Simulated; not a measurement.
# V4, PBE with spin-orbit coupling: a self-consistent calculation at fixed positions

Program: an electronic-structure code (development build), plane waves with its own PAW datasets. The cell is a known structure type with other elements put in, at an estimated volume. It was generated, and needn't be a real material.

## Input

Lengths are in Å, energies in eV and positions fractional. Keys for the starting density, mixing and convergence are left out.

```yaml
crystal:
  lattice:
    - [5.280216, 0.0, 0.0]
    - [-1.320054, 2.286403, 0.0]
    - [0.0, 0.0, 4.910403]
  atoms:
    - { symbol: V, position: [0.166665, 0.66667, 0.25], spin: 2, spin_axis: [0.0, 0.0, 1.0] }
    - { symbol: V, position: [0.666665, 0.66667, 0.25], spin: 2, spin_axis: [0.0, 0.0, 1.0] }
    - { symbol: V, position: [0.33333, 0.33333, 0.75], spin: 2, spin_axis: [0.0, 0.0, 1.0] }
    - { symbol: V, position: [0.83333, 0.33333, 0.75], spin: 2, spin_axis: [0.0, 0.0, 1.0] }
kpoints:
  mp_grid: { grid: [4, 8, 4], shift: [0.0, 0.0, 0.0] }
magnetization:
  noncollinear: true
  spin_orbit: true
scf:
  occupations: { method: cold, width: 0.1776 }
hamiltonian:
  pseudopotentials: { kind: paw_fr }
  xc: pbe
basis:
  ecutwfc: 420
```

## Result

- Free energy: -11648.8779 eV per cell, -2912.2195 eV per atom (its zero depends on the PAW datasets)
- Energy extrapolated to zero smearing: -11648.8850 eV per cell
- Valence electrons: 52
- k-points at the start of the run: 39
- Spin: spinor wavefunctions, with every site's spin moment under 0.01 μB

Electrons near each atom are the smooth valence density's integral over a sphere (radii in Å: V 1.40). The spheres may overlap, only waves up to 11 Å⁻¹ are summed, and the values aren't ionic charges.

| Atom | Electrons |
|---|---|
| V 1 | 12.30 |
| V 2 | 12.30 |
| V 3 | 12.30 |
| V 4 | 12.30 |

Long-wave Fourier components of the smooth valence density, as its integral over the cell times exp(-iG·r), in electrons:

| h k l | d, Å | Re | Im |
|---|---|---|---|
| 0 0 2 | 2.455 | -28.2 | 0.00 |
| 0 1 0 | 2.286 | -13.1 | 0.00 |
| 2 -1 0 | 2.286 | -13.1 | 0.00 |
| 2 0 0 | 2.286 | -13.1 | 0.00 |
| 0 1 1 | 2.073 | 20.4 | 0.00 |
| 0 1 -1 | 2.073 | -20.4 | 0.00 |
| 2 -1 1 | 2.073 | 20.4 | 0.00 |
| 2 -1 -1 | 2.073 | -20.4 | 0.00 |
| 2 0 1 | 2.073 | -20.4 | 0.00 |
| 2 0 -1 | 2.073 | 20.4 | 0.00 |
| 0 1 2 | 1.673 | 9.04 | 0.00 |
| 0 1 -2 | 1.673 | 9.04 | 0.00 |
| 2 -1 2 | 1.673 | 9.04 | 0.00 |
| 2 -1 -2 | 1.673 | 9.04 | 0.00 |

This state isn't known to be the ground state.
